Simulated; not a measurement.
# P6Cs2, a composed functional: a self-consistent calculation at fixed positions

Program: an electronic-structure code (development build), plane waves with its own PAW datasets. The cell is a known structure type with other elements put in, at an estimated volume. It was generated, and needn't be a real material.

## Input

Lengths are in Å, energies in eV and positions fractional. Keys for the starting density, mixing and convergence are left out.

```yaml
crystal:
  lattice:
    - [4.782813, 3.789232, 0.0]
    - [4.782813, -3.789232, 0.0]
    - [2.354575, 0.0, -5.428095]
  atoms:
    - { symbol: P, position: [0.0105, 0.0105, 0.6906] }
    - { symbol: P, position: [0.9895, 0.9895, 0.3094] }
    - { symbol: Cs, position: [0.3382, 0.3382, 0.8523] }
    - { symbol: Cs, position: [0.6618, 0.6618, 0.1477] }
    - { symbol: P, position: [0.3964, 0.8844, 0.6795] }
    - { symbol: P, position: [0.1156, 0.6036, 0.3205] }
    - { symbol: P, position: [0.6036, 0.1156, 0.3205] }
    - { symbol: P, position: [0.8844, 0.3964, 0.6795] }
kpoints:
  mp_grid: { grid: [2, 2, 2], shift: [0, 0, 0] }
magnetization:
  spin_polarized: false
scf:
  occupations: { method: fermi_dirac }
hamiltonian:
  pseudopotentials: { kind: paw }
  xc: { preset: r2scan0, exx: 0.151 }
basis:
  ecutwfc: 500
```

## Result

The hybrid ran on the mesh above. Its free energy and density were then corrected to a 3×3×4 mesh, by adding the change that an r2SCAN run showed between the two meshes.

- Free energy: -15926.1583 eV per cell, -1990.7698 eV per atom (its zero depends on the PAW datasets)
- Valence electrons: 48
- k-points at the start of the run: 6
- Spin: not polarised

Electrons near each atom are the smooth valence density's integral over a sphere (radii in Å: P 1.39, Cs 1.40). The spheres may overlap, only waves up to 11 Å⁻¹ are summed, and the values aren't ionic charges.

| Atom | Electrons |
|---|---|
| P 1 | 4.56 |
| P 2 | 4.56 |
| Cs 3 | 6.76 |
| Cs 4 | 6.76 |
| P 5 | 4.45 |
| P 6 | 4.45 |
| P 7 | 4.45 |
| P 8 | 4.45 |

Long-wave Fourier components of the smooth valence density, as its integral over the cell times exp(-iG·r), in electrons:

| h k l | d, Å | Re | Im |
|---|---|---|---|
| 0 1 0 | 5.736 | 0.30 | 0.00 |
| 1 0 0 | 5.736 | 0.30 | 0.00 |
| 0 0 1 | 5.428 | -1.41 | 0.00 |
| 0 1 1 | 4.582 | 1.86 | 0.00 |
| 1 0 1 | 4.582 | 1.86 | 0.00 |
| 1 1 0 | 4.388 | -0.98 | 0.00 |
| 1 1 1 | 4.366 | 0.27 | 0.00 |
| 1 -1 0 | 3.789 | 3.49 | 0.00 |
| 0 1 -1 | 3.513 | -9.37 | 0.00 |
| 1 0 -1 | 3.513 | -9.37 | 0.00 |
| 1 -1 1 | 3.107 | 5.71 | 0.00 |
| 1 -1 -1 | 3.107 | 5.71 | 0.00 |
| 1 2 1 | 2.910 | 2.74 | 0.00 |
| 2 1 1 | 2.910 | 2.74 | 0.00 |

This state isn't known to be the ground state.
